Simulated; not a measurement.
# AgZrCr4, a composed functional: a self-consistent calculation at fixed positions

Program: an electronic-structure code (development build), plane waves with its own PAW datasets. The cell is a crystal's, with a point defect. It was generated, and needn't be a real material.

## Input

Lengths are in Å, energies in eV and positions fractional. Keys for the starting density, mixing and convergence are left out.

```yaml
crystal:
  lattice:
    - [0.015048, 3.698407, 3.762073]
    - [3.636481, 0.013294, 3.763827]
    - [3.6354, 3.69908, 0.014375]
  atoms:
    - { symbol: Ag, position: [0.071647, 0.076554, 0.901982] }
    - { symbol: Zr, position: [0.246173, 0.185771, 0.320945] }
    - { symbol: Cr, position: [0.649207, 0.578808, 0.614062] }
    - { symbol: Cr, position: [0.167573, 0.592739, 0.596919] }
    - { symbol: Cr, position: [0.557623, 0.649248, 0.094631] }
    - { symbol: Cr, position: [0.696473, 0.081803, 0.596291] }
kpoints:
  mp_grid: { grid: [4, 4, 4], shift: [0.5, 0.0, 0.0] }
magnetization:
  spin_polarized: false
scf:
  occupations: { method: fermi_dirac }
  lower_state_search: "off"
hamiltonian:
  pseudopotentials: { kind: paw }
  xc:
    exchange: { pbe: { weight: 1.0, kappa: 0.497, mu: 0.2749 } }
    correlation: lda
basis:
  ecutwfc: 420
```

## Result

- Free energy: -25572.8808 eV per cell, -4262.1468 eV per atom (its zero depends on the PAW datasets)
- Energy extrapolated to zero smearing: -25572.7138 eV per cell
- Valence electrons: 87
- k-points at the start of the run: 32
- Spin: not polarised

Electrons near each atom are the smooth valence density's integral over a sphere (radii in Å: Ag 1.40, Zr 1.40, Cr 1.40). The spheres may overlap, only waves up to 11 Å⁻¹ are summed, and the values aren't ionic charges.

| Atom | Electrons |
|---|---|
| Ag 1 | 18.33 |
| Zr 2 | 10.15 |
| Cr 3 | 13.48 |
| Cr 4 | 13.59 |
| Cr 5 | 13.47 |
| Cr 6 | 13.47 |

Long-wave Fourier components of the smooth valence density, as its integral over the cell times exp(-iG·r), in electrons:

| h k l | d, Å | Re | Im |
|---|---|---|---|
| 1 1 1 | 4.278 | 2.28 | -14.7 |
| 0 1 0 | 4.258 | 0.58 | 0.57 |
| 0 0 1 | 4.256 | -8.85 | 15.5 |
| 1 0 0 | 4.255 | -1.43 | -0.88 |
| 1 1 0 | 3.756 | 8.91 | -14.4 |
| 1 0 1 | 3.692 | -1.46 | 3.84 |
| 0 1 1 | 3.628 | 9.55 | 2.60 |
| 2 1 1 | 2.637 | 9.35 | -4.05 |
| 0 1 -1 | 2.628 | 8.82 | -2.15 |
| 1 2 1 | 2.615 | 13.0 | -7.34 |
| 1 0 -1 | 2.604 | 9.08 | -12.7 |
| 1 1 2 | 2.593 | 16.7 | -2.34 |
| 1 -1 0 | 2.583 | 16.6 | 8.92 |
| 2 2 1 | 2.260 | 13.7 | -26.8 |

This state isn't known to be the ground state.
